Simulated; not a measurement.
# Cs2Co2Cl6, PBE: a self-consistent calculation at fixed positions

Program: an electronic-structure code (development build), plane waves with its own PAW datasets. The cell matches entry 1539115 of the Crystallography Open Database, at 1.029 times its volume per atom.

## Input

Lengths are in Å, energies in eV and positions fractional. Keys for the starting density, mixing and convergence are left out.

```yaml
crystal:
  lattice:
    - [7.270101, 0.0, 0.0]
    - [-3.635051, 6.296094, 0.0]
    - [0.0, 0.0, 6.088618]
  atoms:
    - { symbol: Cs, position: [0.3333, 0.6667, 0.75] }
    - { symbol: Cs, position: [0.6666, 0.3333, 0.25] }
    - { symbol: Co, position: [0.0, 0.0, 0.0] }
    - { symbol: Co, position: [0.0, 0.0, 0.5] }
    - { symbol: Cl, position: [0.1545, 0.8455, 0.25] }
    - { symbol: Cl, position: [0.309, 0.1545, 0.75] }
    - { symbol: Cl, position: [0.1545, 0.309, 0.25] }
    - { symbol: Cl, position: [0.8455, 0.1545, 0.75] }
    - { symbol: Cl, position: [0.691, 0.8455, 0.25] }
    - { symbol: Cl, position: [0.8455, 0.691, 0.75] }
kpoints:
  mp_grid: { grid: [3, 3, 3], shift: [0.0, 0.0, 0.0] }
magnetization:
  spin_polarized: false
scf:
  occupations: { method: fermi_dirac }
  lower_state_search: "off"
hamiltonian:
  pseudopotentials: { kind: paw }
  xc: pbe
basis:
  ecutwfc: 420
```

## Result

- Free energy: -28081.2325 eV per cell, -2808.1233 eV per atom (its zero depends on the PAW datasets)
- Energy extrapolated to zero smearing: -28081.0389 eV per cell
- Valence electrons: 94
- k-points at the start of the run: 8
- Spin: not polarised

Electrons near each atom are the smooth valence density's integral over a sphere (radii in Å: Cs 1.40, Co 1.39, Cl 1.28). The spheres may overlap, only waves up to 11 Å⁻¹ are summed, and the values aren't ionic charges.

| Atom | Electrons |
|---|---|
| Cs 1 | 6.67 |
| Cs 2 | 6.67 |
| Co 3 | 16.27 |
| Co 4 | 16.27 |
| Cl 5 | 6.20 |
| Cl 6 | 6.20 |
| Cl 7 | 6.19 |
| Cl 8 | 6.20 |
| Cl 9 | 6.20 |
| Cl 10 | 6.19 |

Long-wave Fourier components of the smooth valence density, as its integral over the cell times exp(-iG·r), in electrons:

| h k l | d, Å | Re | Im |
|---|---|---|---|
| 0 1 0 | 6.296 | 33.8 | 0.00 |
| 1 0 0 | 6.296 | 33.8 | 0.00 |
| 1 -1 0 | 6.296 | 33.8 | 0.00 |
| 0 1 1 | 4.377 | -1.59 | 0.00 |
| 0 1 -1 | 4.377 | 1.59 | 0.00 |
| 1 0 1 | 4.377 | 1.59 | 0.00 |
| 1 0 -1 | 4.377 | -1.59 | 0.00 |
| 1 -1 1 | 4.377 | -1.59 | 0.00 |
| 1 -1 -1 | 4.377 | 1.59 | 0.00 |
| 1 1 0 | 3.635 | 27.0 | 0.00 |
| 1 -2 0 | 3.635 | 27.0 | 0.00 |
| 2 -1 0 | 3.635 | 26.9 | 0.01 |
| 0 2 0 | 3.148 | 11.4 | 0.00 |
| 2 0 0 | 3.148 | 11.4 | 0.00 |

This state isn't known to be the ground state.
